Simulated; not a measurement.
# Na2B2Zn2, r2SCAN: a self-consistent calculation at fixed positions

Program: an electronic-structure code (development build), plane waves with its own PAW datasets. The cell is a known structure type with other elements put in, then strained and with its atoms displaced. It was generated, and needn't be a real material.

## Input

Lengths are in Å, energies in eV and positions fractional. Keys for the starting density, mixing and convergence are left out.

```yaml
crystal:
  lattice:
    - [4.01882, -0.004692, 0.033374]
    - [-0.004692, 3.922524, 0.065054]
    - [0.059526, 0.116032, 7.10989]
  atoms:
    - { symbol: Na, position: [0.250062, 0.305934, 0.621923] }
    - { symbol: Na, position: [0.757274, 0.743748, 0.376773] }
    - { symbol: B, position: [0.26533, 0.294081, 0.210787] }
    - { symbol: B, position: [0.737167, 0.707625, 0.80457] }
    - { symbol: Zn, position: [0.793534, 0.261381, 0.99928] }
    - { symbol: Zn, position: [0.228974, 0.750758, 0.012184] }
kpoints:
  mp_grid: { grid: [5, 5, 3], shift: [0.5, 0.5, 0.5] }
magnetization:
  spin_polarized: false
scf:
  occupations: { method: methfessel_paxton, width: 0.2377 }
  lower_state_search: "off"
hamiltonian:
  pseudopotentials: { kind: paw }
  xc: r2scan
basis:
  ecutwfc: 500
```

## Result

- Free energy: -9937.3244 eV per cell, -1656.2207 eV per atom (its zero depends on the PAW datasets)
- Energy extrapolated to zero smearing: -9937.3239 eV per cell
- Valence electrons: 48
- k-points at the start of the run: 38
- Spin: not polarised

Electrons near each atom are the smooth valence density's integral over a sphere (radii in Å: Na 1.40, B 1.15, Zn 1.40). The spheres may overlap, only waves up to 11 Å⁻¹ are summed, and the values aren't ionic charges.

| Atom | Electrons |
|---|---|
| Na 1 | 8.24 |
| Na 2 | 8.24 |
| B 3 | 2.26 |
| B 4 | 2.26 |
| Zn 5 | 11.28 |
| Zn 6 | 11.26 |

Long-wave Fourier components of the smooth valence density, as its integral over the cell times exp(-iG·r), in electrons:

| h k l | d, Å | Re | Im |
|---|---|---|---|
| 0 0 1 | 7.106 | 11.8 | -0.93 |
| 1 0 0 | 4.018 | 3.84 | -0.28 |
| 0 1 0 | 3.921 | -4.49 | 0.47 |
| 0 0 2 | 3.553 | 15.7 | -1.02 |
| 1 0 1 | 3.523 | 9.28 | -0.31 |
| 0 1 1 | 3.482 | 8.29 | -1.58 |
| 1 0 -1 | 3.473 | -2.53 | 0.25 |
| 0 1 -1 | 3.386 | -6.15 | 1.33 |
| 1 -1 0 | 2.810 | -1.26 | 2.19 |
| 1 1 0 | 2.803 | 1.03 | 0.58 |
| 1 0 2 | 2.684 | -11.7 | 0.00 |
| 0 1 2 | 2.677 | -12.2 | 1.81 |
| 1 0 -2 | 2.640 | 18.2 | -0.27 |
| 1 1 1 | 2.639 | 22.6 | -3.52 |

This state isn't known to be the ground state.
